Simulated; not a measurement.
# Mg2Cu4O6, PBE +U: a self-consistent calculation at fixed positions

Program: an electronic-structure code (development build), plane waves with its own PAW datasets. The cell matches entry 2002199 of the Crystallography Open Database, at 1.024 times its volume per atom.

## Input

Lengths are in Å, energies in eV and positions fractional. Keys for the starting density, mixing and convergence are left out.

```yaml
crystal:
  lattice:
    - [4.0313295, 0.0, 0.0]
    - [0.0, 9.4232327, 0.0]
    - [0.0, 0.0, 3.21498528]
  atoms:
    - { symbol: Mg, position: [0.25, 0.25, 0.369] }
    - { symbol: Mg, position: [0.75, 0.75, 0.631] }
    - { symbol: Cu, position: [0.75, 0.086, 0.82], spin: 1.0 }
    - { symbol: Cu, position: [0.75, 0.414, 0.82], spin: 1.0 }
    - { symbol: Cu, position: [0.25, 0.914, 0.18], spin: 1.0 }
    - { symbol: Cu, position: [0.25, 0.586, 0.18], spin: 1.0 }
    - { symbol: O, position: [0.75, 0.25, 0.453] }
    - { symbol: O, position: [0.25, 0.75, 0.547] }
    - { symbol: O, position: [0.25, 0.094, 0.869] }
    - { symbol: O, position: [0.25, 0.406, 0.869] }
    - { symbol: O, position: [0.75, 0.906, 0.131] }
    - { symbol: O, position: [0.75, 0.594, 0.131] }
kpoints:
  mp_grid: { grid: [5, 2, 6], shift: [0.0, 0.0, 0.0] }
magnetization:
  spin_polarized: true
scf:
  occupations: { method: gaussian, width: 0.0166 }
hamiltonian:
  pseudopotentials: { kind: paw }
  xc: pbe
  hubbard:
    projectors: all-electron-ortho-atomic
    sites: [{ species: Cu, l: d, u_eff: 5.46 }]
basis:
  ecutwfc: 420
```

## Result

- Free energy: -33748.6122 eV per cell, -2812.3843 eV per atom (its zero depends on the PAW datasets)
- Energy extrapolated to zero smearing: -33748.6121 eV per cell
- Valence electrons: 132
- k-points at the start of the run: 24
- Spin: collinear
- Total spin moment of the cell: about 3.9 μB

Electrons near each atom are the smooth valence density's integral over a sphere (radii in Å: Mg 1.40, Cu 1.40, O 0.95). The spheres may overlap, only waves up to 11 Å⁻¹ are summed, and the values aren't ionic charges. The spin moments are the program's own, from other spheres that don't overlap.

| Atom | Electrons | Spin moment, μB |
|---|---|---|
| Mg 1 | 9.55 | 0.00 |
| Mg 2 | 9.55 | 0.00 |
| Cu 3 | 18.86 | 0.63 |
| Cu 4 | 18.86 | 0.63 |
| Cu 5 | 18.86 | 0.63 |
| Cu 6 | 18.86 | 0.63 |
| O 7 | 5.74 | 0.19 |
| O 8 | 5.74 | 0.19 |
| O 9 | 5.70 | 0.21 |
| O 10 | 5.70 | 0.21 |
| O 11 | 5.70 | 0.21 |
| O 12 | 5.70 | 0.21 |

Long-wave Fourier components of the smooth valence density, as its integral over the cell times exp(-iG·r), in electrons:

| h k l | d, Å | Re | Im |
|---|---|---|---|
| 0 2 0 | 4.712 | 12.1 | 0.00 |
| 1 1 0 | 3.706 | 15.6 | 0.00 |
| 1 -1 0 | 3.706 | -15.6 | 0.00 |
| 0 0 1 | 3.215 | 19.1 | 0.00 |
| 0 1 1 | 3.043 | 21.3 | 0.00 |
| 0 1 -1 | 3.043 | -21.3 | 0.00 |
| 0 2 1 | 2.656 | 32.1 | 0.00 |
| 0 2 -1 | 2.656 | 32.1 | 0.00 |
| 1 0 1 | 2.514 | -43.7 | 0.00 |
| 1 0 -1 | 2.514 | 43.7 | 0.00 |
| 1 3 0 | 2.478 | 42.5 | 0.00 |
| 1 -3 0 | 2.478 | -42.5 | 0.00 |
| 1 1 1 | 2.429 | 7.12 | 0.00 |
| 1 1 -1 | 2.429 | 7.12 | 0.00 |

This state isn't known to be the ground state.
